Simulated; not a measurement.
# Ni2Mn2Sb2, r2SCAN +U: a self-consistent calculation at fixed positions

Program: an electronic-structure code (development build), plane waves with its own PAW datasets. The cell is a crystal's, with a point defect. It was generated, and needn't be a real material.

## Input

Lengths are in Å, energies in eV and positions fractional. Keys for the starting density, mixing and convergence are left out.

```yaml
crystal:
  lattice:
    - [-2.887891, -0.036281, 3.015051]
    - [2.880826, -0.023241, 3.007986]
    - [0.01304, 5.865079, -0.059522]
  atoms:
    - { symbol: Ni, position: [0.022892, 0.51071, 0.25435] }
    - { symbol: Mn, position: [0.489466, 0.010055, 0.786794] }
    - { symbol: Sb, position: [0.946152, 0.996399, 0.997172] }
    - { symbol: Sb, position: [0.54355, 0.49985, 0.505524] }
    - { symbol: Ni, position: [0.981514, 0.967961, 0.553343] }
    - { symbol: Mn, position: [0.503765, 0.536905, 0.973611] }
kpoints:
  mp_grid: { grid: [4, 4, 3], shift: [0.5, 0.5, 0.0] }
magnetization:
  spin_polarized: false
scf:
  occupations: { method: fermi_dirac }
  lower_state_search: "off"
hamiltonian:
  pseudopotentials: { kind: paw }
  xc: r2scan
  hubbard:
    projectors: all-electron-ortho-atomic
    sites:
      - { species: Mn, l: d, u_eff: 4.38 }
      - { species: Ni, l: d, u_eff: 5.2 }
basis:
  ecutwfc: 500
```

## Result

- Free energy: -32481.3984 eV per cell, -5413.5664 eV per atom (its zero depends on the PAW datasets)
- Energy extrapolated to zero smearing: -32481.3482 eV per cell
- Valence electrons: 96
- k-points at the start of the run: 24
- Spin: not polarised

Electrons near each atom are the smooth valence density's integral over a sphere (radii in Å: Ni 1.38, Mn 1.40, Sb 1.40). The spheres may overlap, only waves up to 11 Å⁻¹ are summed, and the values aren't ionic charges.

| Atom | Electrons |
|---|---|
| Ni 1 | 17.88 |
| Mn 2 | 15.17 |
| Sb 3 | 13.49 |
| Sb 4 | 13.22 |
| Ni 5 | 17.66 |
| Mn 6 | 14.54 |

Eigenvalues of the Hubbard occupation matrices (for one spin):

- Ni 1 3d: 0.87 0.88 0.89 0.96 0.96
- Mn 2 3d: 0.18 0.28 0.78 0.87 0.90
- Ni 5 3d: 0.86 0.90 0.92 0.94 0.95
- Mn 6 3d: 0.10 0.12 0.89 0.89 0.94

Long-wave Fourier components of the smooth valence density, as its integral over the cell times exp(-iG·r), in electrons:

| h k l | d, Å | Re | Im |
|---|---|---|---|
| 0 0 1 | 5.864 | 0.18 | 4.86 |
| 1 0 0 | 4.171 | 6.13 | 5.74 |
| 0 1 0 | 4.161 | 0.10 | 6.43 |
| 1 0 -1 | 3.426 | -6.88 | 21.7 |
| 0 1 -1 | 3.411 | -1.85 | -28.2 |
| 0 1 1 | 3.377 | -1.36 | 27.8 |
| 1 0 1 | 3.372 | -11.1 | -23.2 |
| 1 1 0 | 3.011 | 16.1 | 5.28 |
| 0 0 2 | 2.932 | 14.8 | 0.02 |
| 1 -1 0 | 2.884 | 16.2 | 1.03 |
| 1 1 -1 | 2.701 | -6.35 | -10.7 |
| 1 1 1 | 2.657 | -2.72 | 7.88 |
| 1 -1 -1 | 2.593 | -6.92 | -2.57 |
| 1 -1 1 | 2.584 | -2.66 | 16.8 |

This state isn't known to be the ground state.
